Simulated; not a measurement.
# Ag4Tb4, PBE: a self-consistent calculation at fixed positions

Program: an electronic-structure code (development build), plane waves with its own PAW datasets. The cell is strained, with displaced atoms. It was generated, and needn't be a real material.

## Input

Lengths are in Å, energies in eV and positions fractional. Keys for the starting density, mixing and convergence are left out.

```yaml
crystal:
  lattice:
    - [3.698815, 3.558938, -3.638911]
    - [-3.683386, 3.686874, 3.782277]
    - [3.677021, 0.079397, 3.696514]
  atoms:
    - { symbol: Ag, position: [0.992, 0.979905, 0.008775] }
    - { symbol: Ag, position: [0.494262, 0.502538, 0.012524] }
    - { symbol: Ag, position: [0.74416, 0.257824, 0.499211] }
    - { symbol: Ag, position: [0.258783, 0.760722, 0.501579] }
    - { symbol: Tb, position: [0.257536, 0.246329, 0.49976] }
    - { symbol: Tb, position: [0.759885, 0.763361, 0.492448] }
    - { symbol: Tb, position: [0.502535, 0.974529, 0.976887] }
    - { symbol: Tb, position: [0.000962, 0.50769, 0.996456] }
kpoints:
  mp_grid: { grid: [3, 3, 4], shift: [0.0, 0.0, 0.0] }
magnetization:
  spin_polarized: true
scf:
  occupations: { method: gaussian, width: 0.0719 }
hamiltonian:
  pseudopotentials: { kind: paw }
  xc: pbe
basis:
  ecutwfc: 420
```

## Result

- Free energy: -70139.3727 eV per cell, -8767.4216 eV per atom (its zero depends on the PAW datasets)
- Energy extrapolated to zero smearing: -70139.3517 eV per cell
- Valence electrons: 152
- k-points at the start of the run: 19
- Spin: collinear
- Total spin moment of the cell: about 0.1 μB

Electrons near each atom are the smooth valence density's integral over a sphere (radii in Å: Ag 1.40, Tb 1.40). The spheres may overlap, only waves up to 11 Å⁻¹ are summed, and the values aren't ionic charges. The spin moments are the program's own, from other spheres that don't overlap.

| Atom | Electrons | Spin moment, μB |
|---|---|---|
| Ag 1 | 18.13 | 0.00 |
| Ag 2 | 18.11 | 0.00 |
| Ag 3 | 18.10 | 0.00 |
| Ag 4 | 18.13 | 0.00 |
| Tb 5 | 16.69 | -5.82 |
| Tb 6 | 16.73 | -5.83 |
| Tb 7 | 16.73 | 5.84 |
| Tb 8 | 16.70 | 5.83 |

Long-wave Fourier components of the smooth valence density, as the integral over the cell of the density times exp(-iG·r), in electrons:

| h k l | d, Å | Re | Im |
|---|---|---|---|
| 0 1 0 | 6.025 | 1.74 | 5.76 |
| 1 0 0 | 5.888 | -1.34 | 0.40 |
| 1 -1 0 | 5.232 | 0.21 | -0.69 |
| 0 0 1 | 5.212 | -0.22 | -0.28 |
| 0 1 1 | 3.998 | -1.96 | 7.05 |
| 1 0 1 | 3.946 | 2.14 | -1.03 |
| 0 1 -1 | 3.888 | -2.32 | 3.04 |
| 1 0 -1 | 3.860 | 0.49 | 1.70 |
| 1 -1 -1 | 3.701 | 5.17 | 8.32 |
| 1 -1 1 | 3.684 | 4.53 | -1.39 |
| 1 1 0 | 3.621 | 4.64 | 1.93 |
| 1 -2 0 | 3.173 | 3.48 | 1.59 |
| 2 -1 0 | 3.113 | 1.06 | -4.02 |
| 1 1 1 | 3.017 | 0.42 | -1.74 |

This state isn't known to be the ground state. An open f shell has many self-consistent states, and a run often ends in a higher one.
